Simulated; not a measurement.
# CaB6, PBE: a self-consistent calculation at fixed positions

Program: an electronic-structure code (development build), plane waves with its own PAW datasets. The cell is disordered. It was generated, and needn't be a real material.

## Input

Lengths are in Å, energies in eV and positions fractional. Keys for the starting density, mixing and convergence are left out.

```yaml
crystal:
  lattice:
    - [4.215842, -0.744688, -0.245758]
    - [-0.305826, 4.563305, -0.940936]
    - [0.158048, 0.769229, 3.625636]
  atoms:
    - { symbol: Ca, position: [0.353508, 0.582898, 0.575506] }
    - { symbol: B, position: [0.904854, 0.888643, 0.468303] }
    - { symbol: B, position: [0.594438, 0.142373, 0.692779] }
    - { symbol: B, position: [0.893079, 0.56202, 0.027881] }
    - { symbol: B, position: [0.297827, 0.926354, 0.078787] }
    - { symbol: B, position: [0.02605, 0.152622, 0.873985] }
    - { symbol: B, position: [0.71008, 0.17171, 0.203651] }
kpoints:
  mp_grid: { grid: [4, 4, 5], shift: [0.5, 0.0, 0.0] }
magnetization:
  spin_polarized: false
scf:
  occupations: { method: fermi_dirac }
  lower_state_search: "off"
hamiltonian:
  pseudopotentials: { kind: paw }
  xc: pbe
basis:
  ecutwfc: 420
```

## Result

- Free energy: -2745.2565 eV per cell, -392.1795 eV per atom (its zero depends on the PAW datasets)
- Energy extrapolated to zero smearing: -2745.2101 eV per cell
- Valence electrons: 28
- k-points at the start of the run: 40
- Spin: not polarised

Electrons near each atom are the smooth valence density's integral over a sphere (radii in Å: Ca 1.40, B 1.15). The spheres may overlap, only waves up to 11 Å⁻¹ are summed, and the values aren't ionic charges.

| Atom | Electrons |
|---|---|
| Ca 1 | 8.84 |
| B 2 | 2.61 |
| B 3 | 2.77 |
| B 4 | 2.50 |
| B 5 | 2.76 |
| B 6 | 2.89 |
| B 7 | 3.00 |

Long-wave Fourier components of the smooth valence density, as its integral over the cell times exp(-iG·r), in electrons:

| h k l | d, Å | Re | Im |
|---|---|---|---|
| 0 1 0 | 4.552 | -1.47 | 1.63 |
| 1 0 0 | 4.175 | -1.93 | -2.58 |
| 0 0 1 | 3.705 | -3.22 | 2.78 |
| 1 -1 0 | 3.488 | -1.50 | 4.60 |
| 0 1 -1 | 2.885 | 3.77 | -0.90 |
| 0 1 1 | 2.862 | 3.42 | -4.94 |
| 1 0 -1 | 2.844 | 1.32 | 4.17 |
| 1 1 0 | 2.784 | 5.56 | 2.53 |
| 1 0 1 | 2.704 | 5.70 | 1.31 |
| 1 -1 -1 | 2.586 | 0.70 | -6.07 |
| 1 -1 1 | 2.495 | -4.56 | -3.68 |
| 0 2 0 | 2.276 | 2.39 | -4.95 |
| 1 1 -1 | 2.268 | -3.11 | -4.97 |
| 1 -2 0 | 2.217 | 0.73 | -4.21 |

This state isn't known to be the ground state.
